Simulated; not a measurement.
# Li2Mn4O8, a composed functional: a self-consistent calculation at fixed positions

Program: an electronic-structure code (development build), plane waves with its own PAW datasets. The cell matches entry 7204553 of the Crystallography Open Database, at 0.991 times its volume per atom.

## Input

Lengths are in Å, energies in eV and positions fractional. Keys for the starting density, mixing and convergence are left out.

```yaml
crystal:
  lattice:
    - [0.0, 4.10919976, 4.10919976]
    - [4.10919976, 0.0, 4.10919976]
    - [4.10919976, 4.10919976, 0.0]
  atoms:
    - { symbol: Li, position: [0.125, 0.125, 0.125] }
    - { symbol: Li, position: [0.875, 0.875, 0.875] }
    - { symbol: Mn, position: [0.5, 0.5, 0.5] }
    - { symbol: Mn, position: [0.0, 0.5, 0.5] }
    - { symbol: Mn, position: [0.5, 0.5, 0.0] }
    - { symbol: Mn, position: [0.5, 0.0, 0.5] }
    - { symbol: O, position: [0.26339, 0.26339, 0.26339] }
    - { symbol: O, position: [0.29017, 0.73661, 0.73661] }
    - { symbol: O, position: [0.26339, 0.26339, 0.70983] }
    - { symbol: O, position: [0.73661, 0.29017, 0.73661] }
    - { symbol: O, position: [0.70983, 0.26339, 0.26339] }
    - { symbol: O, position: [0.73661, 0.73661, 0.73661] }
    - { symbol: O, position: [0.26339, 0.70983, 0.26339] }
    - { symbol: O, position: [0.73661, 0.73661, 0.29017] }
kpoints:
  mp_grid: { grid: [4, 4, 4], shift: [0.0, 0.0, 0.0] }
magnetization:
  spin_polarized: false
scf:
  occupations: { method: fermi_dirac }
  lower_state_search: "off"
hamiltonian:
  pseudopotentials: { kind: paw }
  xc: { exchange: { pbe: 0.49, rpbe: 0.51 }, correlation: lda }
basis:
  ecutwfc: 420
```

## Result

- Free energy: -20738.9814 eV per cell, -1481.3558 eV per atom (its zero depends on the PAW datasets)
- Energy extrapolated to zero smearing: -20738.5459 eV per cell
- Valence electrons: 114
- k-points at the start of the run: 8
- Spin: not polarised

Electrons near each atom are the smooth valence density's integral over a sphere (radii in Å: Li 1.40, Mn 1.40, O 0.95). The spheres may overlap, only waves up to 11 Å⁻¹ are summed, and the values aren't ionic charges.

| Atom | Electrons |
|---|---|
| Li 1 | 3.50 |
| Li 2 | 3.50 |
| Mn 3 | 15.50 |
| Mn 4 | 15.50 |
| Mn 5 | 15.50 |
| Mn 6 | 15.50 |
| O 7 | 5.73 |
| O 8 | 5.73 |
| O 9 | 5.73 |
| O 10 | 5.73 |
| O 11 | 5.73 |
| O 12 | 5.73 |
| O 13 | 5.73 |
| O 14 | 5.73 |

Long-wave Fourier components of the smooth valence density, as its integral over the cell times exp(-iG·r), in electrons:

| h k l | d, Å | Re | Im |
|---|---|---|---|
| 0 0 1 | 4.745 | -27.2 | 0.00 |
| 0 1 0 | 4.745 | -27.2 | 0.00 |
| 1 0 0 | 4.745 | -27.2 | 0.00 |
| 1 1 1 | 4.745 | 27.2 | 0.00 |
| 1 2 1 | 2.906 | -4.68 | 0.00 |
| 2 1 1 | 2.906 | -4.68 | 0.00 |
| 0 1 -1 | 2.906 | 4.68 | 0.00 |
| 1 0 -1 | 2.906 | 4.68 | 0.00 |
| 1 1 2 | 2.906 | -4.68 | 0.00 |
| 1 -1 0 | 2.906 | 4.68 | 0.00 |
| 0 1 2 | 2.478 | -19.2 | 0.00 |
| 0 2 1 | 2.478 | -19.2 | 0.00 |
| 1 0 2 | 2.478 | -19.2 | 0.00 |
| 1 1 -1 | 2.478 | 19.2 | 0.00 |

This state isn't known to be the ground state.
